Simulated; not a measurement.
# O4V2Li2, r2SCAN: a self-consistent calculation at fixed positions

Program: an electronic-structure code (development build), plane waves with its own PAW datasets. The cell is a known structure type with other elements put in, at an estimated volume. It was generated, and needn't be a real material.

## Input

Lengths are in Å, energies in eV and positions fractional. Keys for the starting density, mixing and convergence are left out.

```yaml
crystal:
  lattice:
    - [1.39571141, 2.41744369, 0.0]
    - [4.18713422, -2.41744369, 0.0]
    - [-1.39571141, 0.80581423, 4.62344765]
  atoms:
    - { symbol: O, position: [0.0, 0.2417, 0.7251] }
    - { symbol: O, position: [0.5, 0.7417, 0.7251] }
    - { symbol: O, position: [0.0, 0.7583, 0.2749] }
    - { symbol: O, position: [0.5, 0.2583, 0.2749] }
    - { symbol: V, position: [0.0, 0.5, 0.5] }
    - { symbol: V, position: [0.5, 0.0, 0.5] }
    - { symbol: Li, position: [0.0, 0.0, 0.0] }
    - { symbol: Li, position: [0.5, 0.5, 0.0] }
kpoints:
  mp_grid: { grid: [6, 4, 4], shift: [0.0, 0.0, 0.0] }
magnetization:
  spin_polarized: true
scf:
  occupations: { method: tetrahedron }
hamiltonian:
  pseudopotentials: { kind: paw }
  xc: r2scan
basis:
  ecutwfc: 500
```

## Result

- Free energy: -8527.7220 eV per cell, -1065.9653 eV per atom (its zero depends on the PAW datasets)
- Valence electrons: 56
- k-points at the start of the run: 52 (the crystal's symmetry wasn't imposed)
- Spin: collinear
- Total spin moment of the cell: about 0.0 μB

Electrons near each atom are the smooth valence density's integral over a sphere (radii in Å: O 0.95, V 1.40, Li 1.40). The spheres may overlap, only waves up to 11 Å⁻¹ are summed, and the values aren't ionic charges. The spin moments are the program's own, from other spheres that don't overlap.

| Atom | Electrons | Spin moment, μB |
|---|---|---|
| O 1 | 5.92 | 0.00 |
| O 2 | 5.92 | 0.00 |
| O 3 | 5.92 | 0.00 |
| O 4 | 5.92 | 0.00 |
| V 5 | 13.86 | -1.29 |
| V 6 | 13.86 | 1.29 |
| Li 7 | 3.77 | 0.00 |
| Li 8 | 3.77 | 0.00 |

Long-wave Fourier components of the smooth valence density, as its integral over the cell times exp(-iG·r), in electrons:

| h k l | d, Å | Re | Im |
|---|---|---|---|
| 0 0 1 | 4.623 | -19.5 | 0.00 |
| 1 -1 0 | 2.381 | -9.70 | 0.00 |
| 1 1 0 | 2.381 | -9.70 | 0.00 |
| 0 2 -1 | 2.381 | -9.64 | 0.00 |
| 0 0 2 | 2.312 | 2.80 | 0.00 |
| 1 -1 1 | 2.283 | 2.09 | 0.00 |
| 1 1 -1 | 2.283 | 2.09 | 0.00 |
| 0 2 0 | 2.283 | 2.10 | 0.00 |
| 1 -1 -1 | 1.983 | 26.3 | 0.00 |
| 1 1 1 | 1.983 | 26.3 | 0.00 |
| 0 2 -2 | 1.983 | 26.2 | 0.00 |
| 1 -1 2 | 1.823 | -4.70 | 0.00 |
| 1 1 -2 | 1.823 | -4.70 | 0.00 |
| 0 2 1 | 1.823 | -4.74 | 0.00 |

This state isn't known to be the ground state.
